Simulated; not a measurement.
# Cu2CaS2, PBEsol: a self-consistent calculation at fixed positions

Program: an electronic-structure code (development build), plane waves with its own PAW datasets. The cell is strained, with displaced atoms. It was generated, and needn't be a real material.

## Input

Lengths are in Å, energies in eV and positions fractional. Keys for the starting density, mixing and convergence are left out.

```yaml
crystal:
  lattice:
    - [2.056707, 3.494147, 0.049389]
    - [-1.904438, 3.406235, 0.049455]
    - [-0.000111, 0.09448, 6.631903]
  atoms:
    - { symbol: Cu, position: [0.33991, 0.306176, 0.379227] }
    - { symbol: Cu, position: [0.653109, 0.664855, 0.618754] }
    - { symbol: Ca, position: [0.004279, 0.037588, 0.995751] }
    - { symbol: S, position: [0.331537, 0.322868, 0.738109] }
    - { symbol: S, position: [0.663821, 0.658543, 0.269141] }
kpoints:
  mp_grid: { grid: [5, 5, 3], shift: [0.5, 0.0, 0.5] }
magnetization:
  spin_polarized: false
scf:
  occupations: { method: gaussian, width: 0.0242 }
  lower_state_search: "off"
hamiltonian:
  pseudopotentials: { kind: paw }
  xc: pbesol
basis:
  ecutwfc: 420
```

## Result

- Free energy: -16745.7283 eV per cell, -3349.1457 eV per atom (its zero depends on the PAW datasets)
- Energy extrapolated to zero smearing: -16745.7283 eV per cell
- Valence electrons: 60
- k-points at the start of the run: 38
- Spin: not polarised

Electrons near each atom are the smooth valence density's integral over a sphere (radii in Å: Cu 1.40, Ca 1.40, S 1.32). The spheres may overlap, only waves up to 11 Å⁻¹ are summed, and the values aren't ionic charges.

| Atom | Electrons |
|---|---|
| Cu 1 | 18.61 |
| Cu 2 | 18.62 |
| Ca 3 | 8.47 |
| S 4 | 5.45 |
| S 5 | 5.46 |

Long-wave Fourier components of the smooth valence density, as its integral over the cell times exp(-iG·r), in electrons:

| h k l | d, Å | Re | Im |
|---|---|---|---|
| 0 0 1 | 6.630 | -18.5 | 0.08 |
| 1 0 0 | 3.500 | -14.2 | -0.60 |
| 1 1 0 | 3.447 | -13.0 | -3.66 |
| 0 1 0 | 3.369 | -10.2 | -2.84 |
| 0 0 2 | 3.315 | 1.99 | 0.63 |
| 1 0 1 | 3.113 | 5.95 | -0.18 |
| 1 1 1 | 3.095 | 29.2 | 1.79 |
| 1 0 -1 | 3.078 | 29.9 | -0.04 |
| 1 1 -1 | 3.023 | 4.01 | -1.81 |
| 0 1 1 | 3.021 | 1.46 | -1.88 |
| 0 1 -1 | 2.986 | 28.1 | 0.47 |
| 1 1 2 | 2.424 | -16.4 | -3.81 |
| 1 0 2 | 2.423 | 26.4 | 0.81 |
| 1 0 -2 | 2.391 | -15.9 | -0.44 |

This state isn't known to be the ground state.
